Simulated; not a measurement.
# Bi4Nd2, PBE: a self-consistent calculation at fixed positions

Program: an electronic-structure code (development build), plane waves with its own PAW datasets. The cell is a known structure type with other elements put in, at an estimated volume. It was generated, and needn't be a real material.

## Input

Lengths are in Å, energies in eV and positions fractional. Keys for the starting density, mixing and convergence are left out.

```yaml
crystal:
  lattice:
    - [0.0, 8.22162224, 0.0]
    - [4.11081112, 0.0, 0.0]
    - [2.05540606, 2.05540606, -5.13549347]
  atoms:
    - { symbol: Bi, position: [0.1635, 0.327, 0.346], spin: 0.0 }
    - { symbol: Bi, position: [0.6635, 0.327, 0.346], spin: 0.0 }
    - { symbol: Bi, position: [0.3365, 0.673, 0.654], spin: 0.0 }
    - { symbol: Bi, position: [0.8365, 0.673, 0.654], spin: 0.0 }
    - { symbol: Nd, position: [0.0, 0.0, 0.0], spin: 3.0 }
    - { symbol: Nd, position: [0.5, 0.0, 0.0], spin: 3.0 }
kpoints:
  mp_grid: { grid: [3, 5, 4], shift: [0.0, 0.0, 0.0] }
magnetization:
  spin_polarized: true
scf:
  occupations: { method: gaussian, width: 0.1671 }
hamiltonian:
  pseudopotentials: { kind: paw }
  xc: pbe
basis:
  ecutwfc: 420
```

## Result

- Free energy: -64250.8172 eV per cell, -10708.4695 eV per atom (its zero depends on the PAW datasets)
- Energy extrapolated to zero smearing: -64250.7352 eV per cell
- Valence electrons: 88
- k-points at the start of the run: 31 (the crystal's symmetry wasn't imposed)
- Spin: collinear
- Total spin moment of the cell: about 7.9 μB

Electrons near each atom are the smooth valence density's integral over a sphere (radii in Å: Bi 1.40, Nd 1.40). The spheres may overlap, only waves up to 11 Å⁻¹ are summed, and the values aren't ionic charges. The spin moments are the program's own, from other spheres that don't overlap.

| Atom | Electrons | Spin moment, μB |
|---|---|---|
| Bi 1 | 12.90 | 0.05 |
| Bi 2 | 12.90 | 0.05 |
| Bi 3 | 12.90 | 0.05 |
| Bi 4 | 12.90 | 0.05 |
| Nd 5 | 11.59 | 3.50 |
| Nd 6 | 11.59 | 3.49 |

Long-wave Fourier components of the smooth valence density, as its integral over the cell times exp(-iG·r), in electrons:

| h k l | d, Å | Re | Im |
|---|---|---|---|
| 0 0 1 | 5.136 | -5.84 | 0.00 |
| 0 1 1 | 3.817 | -1.39 | 0.00 |
| 2 0 1 | 3.817 | -1.40 | 0.00 |
| 0 1 0 | 3.817 | -1.39 | 0.00 |
| 2 0 0 | 3.817 | -1.40 | 0.00 |
| 2 -1 0 | 2.907 | 43.1 | 0.00 |
| 2 1 1 | 2.907 | 43.1 | 0.00 |
| 0 1 2 | 2.631 | 37.6 | 0.00 |
| 2 0 2 | 2.631 | 37.6 | 0.00 |
| 0 1 -1 | 2.631 | 37.7 | 0.00 |
| 2 0 -1 | 2.631 | 37.6 | 0.00 |
| 0 0 2 | 2.568 | 1.22 | 0.00 |
| 2 1 2 | 2.530 | -4.13 | 0.00 |
| 2 -1 1 | 2.530 | -4.13 | 0.00 |

This state isn't known to be the ground state. An open f shell has many self-consistent states, and a run often ends in a higher one.
